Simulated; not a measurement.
# NaF11Zr2Pd, PBE: a self-consistent calculation at fixed positions

Program: an electronic-structure code (development build), plane waves with its own PAW datasets. The cell is disordered. It was generated, and needn't be a real material.

## Input

Lengths are in Å, energies in eV and positions fractional. Keys for the starting density, mixing and convergence are left out.

```yaml
crystal:
  lattice:
    - [6.267937, -1.514199, 0.041385]
    - [1.290941, 5.01221, -0.969203]
    - [-0.326347, -0.260664, 7.139343]
  atoms:
    - { symbol: Na, position: [0.430772, 0.002046, 0.99926] }
    - { symbol: F, position: [0.79015, 0.137165, 0.544753] }
    - { symbol: F, position: [0.660314, 0.555014, 0.626262] }
    - { symbol: F, position: [0.840609, 0.478329, 0.823876] }
    - { symbol: F, position: [0.873929, 0.802231, 0.62345] }
    - { symbol: F, position: [0.088673, 0.057591, 0.754391] }
    - { symbol: Zr, position: [0.234891, 0.769292, 0.410151] }
    - { symbol: Zr, position: [0.933466, 0.200422, 0.186217] }
    - { symbol: Pd, position: [0.321772, 0.420963, 0.736921] }
    - { symbol: F, position: [0.801071, 0.114493, 0.806317] }
    - { symbol: F, position: [0.108338, 0.57858, 0.030487] }
    - { symbol: F, position: [0.325379, 0.2558, 0.378135] }
    - { symbol: F, position: [0.001693, 0.787429, 0.866016] }
    - { symbol: F, position: [0.609394, 0.976907, 0.338871] }
    - { symbol: F, position: [0.550997, 0.414532, 0.288373] }
kpoints:
  mp_grid: { grid: [3, 4, 3], shift: [0.5, 0.5, 0.0] }
magnetization:
  spin_polarized: false
scf:
  occupations: { method: fermi_dirac }
  lower_state_search: "off"
hamiltonian:
  pseudopotentials: { kind: paw }
  xc: pbe
basis:
  ecutwfc: 420
```

## Result

- Free energy: -25693.8633 eV per cell, -1712.9242 eV per atom (its zero depends on the PAW datasets)
- Energy extrapolated to zero smearing: -25693.5702 eV per cell
- Valence electrons: 128
- k-points at the start of the run: 18
- Spin: not polarised

Electrons near each atom are the smooth valence density's integral over a sphere (radii in Å: Na 1.40, F 0.96, Zr 1.40, Pd 1.40). The spheres may overlap, only waves up to 11 Å⁻¹ are summed, and the values aren't ionic charges.

| Atom | Electrons |
|---|---|
| Na 1 | 8.12 |
| F 2 | 6.49 |
| F 3 | 6.47 |
| F 4 | 6.46 |
| F 5 | 6.50 |
| F 6 | 6.58 |
| Zr 7 | 9.40 |
| Zr 8 | 9.40 |
| Pd 9 | 16.79 |
| F 10 | 6.53 |
| F 11 | 6.57 |
| F 12 | 6.58 |
| F 13 | 6.52 |
| F 14 | 6.57 |
| F 15 | 6.59 |

Long-wave Fourier components of the smooth valence density, as its integral over the cell times exp(-iG·r), in electrons:

| h k l | d, Å | Re | Im |
|---|---|---|---|
| 0 0 1 | 6.958 | -7.18 | 19.0 |
| 1 0 0 | 6.445 | 6.68 | -2.16 |
| 0 1 0 | 5.125 | -0.95 | -10.5 |
| 1 0 -1 | 4.793 | 14.2 | -18.2 |
| 0 1 -1 | 4.669 | 4.18 | 9.77 |
| 1 0 1 | 4.666 | 8.21 | 8.54 |
| 1 1 0 | 4.025 | 10.2 | 19.0 |
| 1 -1 0 | 3.998 | 3.93 | 1.62 |
| 1 1 -1 | 3.826 | -0.94 | -6.18 |
| 1 -1 1 | 3.738 | -12.6 | 17.0 |
| 0 1 1 | 3.737 | -3.63 | -8.85 |
| 0 0 2 | 3.479 | -19.1 | 10.6 |
| 1 -1 -1 | 3.246 | -17.8 | -20.4 |
| 0 1 -2 | 3.245 | 12.4 | 10.9 |

This state isn't known to be the ground state.
